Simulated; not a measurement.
# Fe2LuIn2, PBE with spin-orbit coupling: a self-consistent calculation at fixed positions

Program: an electronic-structure code (development build), plane waves with its own PAW datasets. The cell is a known structure type with other elements put in, at an estimated volume. It was generated, and needn't be a real material.

## Input

Lengths are in Å, energies in eV and positions fractional. Keys for the starting density, mixing and convergence are left out.

```yaml
crystal:
  lattice:
    - [0.0, 4.172769, 0.0]
    - [4.172769, 0.0, 0.0]
    - [2.086384, 2.086384, -5.53825]
  atoms:
    - { symbol: Fe, position: [0.75, 0.25, 0.5] }
    - { symbol: Fe, position: [0.25, 0.75, 0.5] }
    - { symbol: Lu, position: [0.0, 0.0, 0.0] }
    - { symbol: In, position: [0.375, 0.375, 0.25] }
    - { symbol: In, position: [0.625, 0.625, 0.75] }
kpoints:
  mp_grid: { grid: [5, 5, 3], shift: [0.0, 0.0, 0.5] }
magnetization:
  noncollinear: true
  spin_orbit: true
scf:
  occupations: { method: cold, width: 0.0122 }
hamiltonian:
  pseudopotentials: { kind: paw_fr }
  xc: pbe
basis:
  ecutwfc: 420
```

## Result

- Free energy: -34908.4505 eV per cell, -6981.6901 eV per atom (its zero depends on the PAW datasets)
- Energy extrapolated to zero smearing: -34908.4501 eV per cell
- Valence electrons: 83
- k-points at the start of the run: 24
- Spin: spinor wavefunctions, with every site's spin moment under 0.01 μB

Electrons near each atom are the smooth valence density's integral over a sphere (radii in Å: Fe 1.40, Lu 1.40, In 1.40). The spheres may overlap, only waves up to 11 Å⁻¹ are summed, and the values aren't ionic charges.

| Atom | Electrons |
|---|---|
| Fe 1 | 15.67 |
| Fe 2 | 15.67 |
| Lu 3 | 22.68 |
| In 4 | 11.90 |
| In 5 | 11.90 |

Long-wave Fourier components of the smooth valence density, as its integral over the cell times exp(-iG·r), in electrons:

| h k l | d, Å | Re | Im |
|---|---|---|---|
| 0 0 1 | 5.538 | -7.01 | 0.00 |
| 0 1 0 | 3.905 | 6.46 | 0.00 |
| 0 1 1 | 3.905 | 6.46 | 0.00 |
| 1 0 0 | 3.905 | 6.46 | 0.00 |
| 1 0 1 | 3.905 | 6.46 | 0.00 |
| 1 1 1 | 2.951 | 9.18 | 0.00 |
| 1 -1 0 | 2.951 | 9.17 | 0.00 |
| 0 0 2 | 2.769 | 23.9 | 0.00 |
| 0 1 2 | 2.765 | 26.1 | 0.00 |
| 1 0 2 | 2.765 | 26.1 | 0.00 |
| 0 1 -1 | 2.765 | 26.1 | 0.00 |
| 1 0 -1 | 2.765 | 26.1 | 0.00 |
| 1 1 0 | 2.604 | 36.5 | 0.00 |
| 1 1 2 | 2.604 | 36.5 | 0.00 |

This state isn't known to be the ground state.
